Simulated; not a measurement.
# O8Ag6As2, LDA: a self-consistent calculation at fixed positions

Program: an electronic-structure code (development build), plane waves with its own PAW datasets. The cell is a slab in vacuum. It was generated, and needn't be a real material.

## Input

Lengths are in Å, energies in eV and positions fractional. Keys for the starting density, mixing and convergence are left out.

```yaml
crystal:
  lattice:
    - [8.518496, 0.0, 0.0]
    - [0.455689, 5.950843, 0.0]
    - [0.0, 0.0, 20.37930698]
  atoms:
    - { symbol: O, position: [0.549873, 0.362448, 0.47884533] }
    - { symbol: O, position: [0.349875, 0.857165, 0.47950162] }
    - { symbol: O, position: [0.697983, 0.658123, 0.54033923] }
    - { symbol: O, position: [0.198234, 0.150391, 0.41708975] }
    - { symbol: O, position: [0.850184, 0.355006, 0.48048062] }
    - { symbol: O, position: [0.049703, 0.855541, 0.47993385] }
    - { symbol: O, position: [0.700868, 0.648278, 0.41715998] }
    - { symbol: O, position: [0.19539, 0.161847, 0.54091275] }
    - { symbol: Ag, position: [0.320052, 0.514334, 0.53073399] }
    - { symbol: Ag, position: [0.945086, 0.77537, 0.58291025] }
    - { symbol: Ag, position: [0.074351, 0.507961, 0.42780691] }
    - { symbol: Ag, position: [0.944025, 0.273868, 0.58249725] }
    - { symbol: Ag, position: [0.572296, 0.011111, 0.53024993] }
    - { symbol: Ag, position: [0.822532, 0.997197, 0.42579624] }
    - { symbol: As, position: [0.195798, 0.007997, 0.47962201] }
    - { symbol: As, position: [0.700755, 0.506493, 0.47903511] }
kpoints:
  mp_grid: { grid: [2, 3, 1], shift: [0.0, 0.5, 0.0] }
magnetization:
  spin_polarized: false
scf:
  occupations: { method: methfessel_paxton, width: 0.021 }
  lower_state_search: "off"
hamiltonian:
  pseudopotentials: { kind: paw }
  xc: lda
efield:
  axis: 3
  dipole_correction: true
basis:
  ecutwfc: 420
```

## Result

- Free energy: -58715.9797 eV per cell, -3669.7487 eV per atom (its zero depends on the PAW datasets)
- Energy extrapolated to zero smearing: -58715.9797 eV per cell
- Valence electrons: 192
- k-points at the start of the run: 4
- Spin: not polarised

Electrons near each atom are the smooth valence density's integral over a sphere (radii in Å: O 0.95, Ag 1.40, As 1.40). The spheres may overlap, only waves up to 11 Å⁻¹ are summed, and the values aren't ionic charges.

| Atom | Electrons |
|---|---|
| O 1 | 5.80 |
| O 2 | 5.91 |
| O 3 | 5.90 |
| O 4 | 5.90 |
| O 5 | 6.00 |
| O 6 | 5.84 |
| O 7 | 5.92 |
| O 8 | 5.88 |
| Ag 9 | 17.82 |
| Ag 10 | 17.80 |
| Ag 11 | 17.83 |
| Ag 12 | 17.85 |
| Ag 13 | 17.83 |
| Ag 14 | 17.81 |
| As 15 | 19.27 |
| As 16 | 19.54 |

Long-wave Fourier components of the smooth valence density, as the integral over the cell of the density times exp(-iG·r), in electrons:

| h k l | d, Å | Re | Im |
|---|---|---|---|
| 0 0 1 | 20.379 | -178 | -0.83 |
| 0 0 2 | 10.190 | 141 | 1.82 |
| 1 0 0 | 8.494 | 34.0 | 12.0 |
| 1 0 1 | 7.840 | -28.1 | -7.84 |
| 1 0 -1 | 7.840 | -26.7 | -11.3 |
| 0 0 3 | 6.793 | -90.6 | -2.88 |
| 1 0 2 | 6.524 | 10.4 | 1.85 |
| 1 0 -2 | 6.524 | 9.12 | 4.50 |
| 0 1 0 | 5.951 | -0.12 | 1.33 |
| 0 1 1 | 5.712 | 0.63 | -1.25 |
| 0 1 -1 | 5.712 | -0.21 | -1.12 |
| 1 0 3 | 5.305 | 13.4 | 2.78 |
| 1 0 -3 | 5.305 | 12.4 | 7.24 |
| 0 1 2 | 5.139 | -1.18 | 0.85 |

This state isn't known to be the ground state.
